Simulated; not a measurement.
# NiMn4, BLYP: a self-consistent calculation at fixed positions

Program: an electronic-structure code (development build), plane waves with its own PAW datasets. The system is an isolated atom, molecule or cluster in a periodic box.

## Input

Lengths are in Å, energies in eV and positions fractional. Keys for the starting density, mixing and convergence are left out.

```yaml
crystal:
  lattice:
    - [10.43829, 0.0, 0.0]
    - [0.0, 10.43829, 0.0]
    - [0.0, 0.0, 10.43829]
  atoms:
    - { symbol: Ni, position: [0.5, 0.5, 0.5], spin: 2 }
    - { symbol: Mn, position: [0.354442035, 0.354442035, 0.645557965], spin: 4.5 }
    - { symbol: Mn, position: [0.354442035, 0.645557965, 0.354442035], spin: 4.5 }
    - { symbol: Mn, position: [0.645557965, 0.645557965, 0.354442035], spin: 4.5 }
    - { symbol: Mn, position: [0.645557965, 0.645557965, 0.645557965], spin: 4.5 }
kpoints:
  mp_grid: { grid: [1, 1, 1], shift: [0.0, 0.0, 0.0] }
magnetization:
  spin_polarized: true
scf:
  occupations: { method: fermi_dirac, width: 0.0184 }
hamiltonian:
  pseudopotentials: { kind: paw }
  xc: blyp
basis:
  ecutwfc: 420
```

## Result

- Free energy: -21462.1739 eV per cell, -4292.4348 eV per atom (its zero depends on the PAW datasets)
- Energy extrapolated to zero smearing: -21462.1739 eV per cell
- Valence electrons: 78
- k-points at the start of the run: 1
- Spin: collinear
- Total spin moment of the cell: about 20.0 μB

Electrons near each atom are the smooth valence density's integral over a sphere (radii in Å: Ni 1.38, Mn 1.40). The spheres may overlap, only waves up to 11 Å⁻¹ are summed, and the values aren't ionic charges. The spin moments are the program's own, from other spheres that don't overlap.

| Atom | Electrons | Spin moment, μB |
|---|---|---|
| Ni 1 | 17.23 | 0.75 |
| Mn 2 | 13.67 | 4.37 |
| Mn 3 | 13.71 | 4.32 |
| Mn 4 | 13.75 | 4.25 |
| Mn 5 | 13.71 | 4.32 |

Long-wave Fourier components of the smooth valence density, as its integral over the cell times exp(-iG·r), in electrons:

| h k l | d, Å | Re | Im |
|---|---|---|---|
| 0 0 1 | 10.438 | -52.8 | -0.04 |
| 0 1 0 | 10.438 | -52.8 | 22.8 |
| 1 0 0 | 10.438 | -52.8 | 0.04 |
| 0 1 1 | 7.381 | 55.2 | -13.4 |
| 0 1 -1 | 7.381 | 20.5 | -13.5 |
| 1 0 1 | 7.381 | 37.8 | 0.00 |
| 1 0 -1 | 7.381 | 37.8 | -0.05 |
| 1 1 0 | 7.381 | 20.5 | -13.5 |
| 1 -1 0 | 7.381 | 55.2 | 13.4 |
| 1 1 1 | 6.027 | -28.9 | -5.26 |
| 1 1 -1 | 6.027 | -8.41 | 21.1 |
| 1 -1 1 | 6.027 | -28.9 | 5.26 |
| 1 -1 -1 | 6.027 | -49.4 | -21.2 |
| 0 0 2 | 5.219 | 3.30 | 0.03 |

A later search on this cell and these settings reached a state 6.4 meV per atom lower, so the state above isn't the ground state.
